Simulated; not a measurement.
# Cu2Se2Sr, PBEsol +U: a self-consistent calculation at fixed positions

Program: an electronic-structure code (development build), plane waves with its own PAW datasets. The cell is a known structure type with other elements put in, at an estimated volume. It was generated, and needn't be a real material.

## Input

Lengths are in Å, energies in eV and positions fractional. Keys for the starting density, mixing and convergence are left out.

```yaml
crystal:
  lattice:
    - [3.80728829, 0.0, 0.0]
    - [-1.90364415, 3.29721381, 0.0]
    - [-1.90364415, 1.09907161, 8.83998088]
  atoms:
    - { symbol: Cu, position: [0.39806, 0.60194, 0.19418], spin: 1, spin_axis: [0.81187, -0.41167, -0.414] }
    - { symbol: Cu, position: [0.60194, 0.39806, 0.80582], spin: 1, spin_axis: [0.91977, 0.16228, 0.35733] }
    - { symbol: Se, position: [0.2116, 0.7884, 0.6348] }
    - { symbol: Se, position: [0.7884, 0.2116, 0.3652] }
    - { symbol: Sr, position: [0.0, 0.0, 0.0] }
kpoints:
  mp_grid: { grid: [6, 6, 2], shift: [0.0, 0.0, 0.0] }
magnetization:
  noncollinear: true
  spin_orbit: false
scf:
  occupations: { method: fermi_dirac }
hamiltonian:
  pseudopotentials: { kind: paw }
  xc: pbesol
  hubbard:
    projectors: all-electron-ortho-atomic
    sites: [{ species: Cu, l: d, u: 6.48, j: 0.54 }]
basis:
  ecutwfc: 420
```

## Result

- Free energy: -27516.0874 eV per cell, -5503.2175 eV per atom (its zero depends on the PAW datasets)
- Energy extrapolated to zero smearing: -27516.0291 eV per cell
- Valence electrons: 80
- k-points at the start of the run: 72
- Spin: spinor wavefunctions, with every site's spin moment under 0.01 μB

Electrons near each atom are the smooth valence density's integral over a sphere (radii in Å: Cu 1.40, Se 1.40, Sr 1.40). The spheres may overlap, only waves up to 11 Å⁻¹ are summed, and the values aren't ionic charges.

| Atom | Electrons |
|---|---|
| Cu 1 | 18.46 |
| Cu 2 | 18.46 |
| Se 3 | 14.73 |
| Se 4 | 14.73 |
| Sr 5 | 8.19 |

Eigenvalues of the Hubbard occupation matrices (spin and orbital together):

- Cu 1 3d: 0.98 0.98 0.98 0.98 0.99 0.99 0.99 0.99 0.99 0.99
- Cu 2 3d: 0.98 0.98 0.98 0.98 0.99 0.99 0.99 0.99 0.99 0.99

Long-wave Fourier components of the smooth valence density, as its integral over the cell times exp(-iG·r), in electrons:

| h k l | d, Å | Re | Im |
|---|---|---|---|
| 0 0 1 | 8.840 | 1.34 | 0.00 |
| 0 0 2 | 4.420 | -22.1 | 0.00 |
| 0 1 0 | 3.272 | -13.7 | 0.00 |
| 1 -1 -1 | 3.272 | -13.7 | 0.00 |
| 1 0 0 | 3.272 | -13.7 | 0.00 |
| 0 1 1 | 3.200 | -6.43 | 0.00 |
| 1 -1 0 | 3.200 | -6.43 | 0.00 |
| 1 0 -1 | 3.200 | -6.43 | 0.00 |
| 0 1 -1 | 2.952 | -7.54 | 0.00 |
| 1 -1 -2 | 2.952 | -7.54 | 0.00 |
| 1 0 1 | 2.952 | -7.54 | 0.00 |
| 0 0 3 | 2.947 | -3.01 | 0.00 |
| 0 1 2 | 2.800 | 51.6 | 0.00 |
| 1 -1 1 | 2.800 | 51.6 | 0.00 |

This state isn't known to be the ground state.
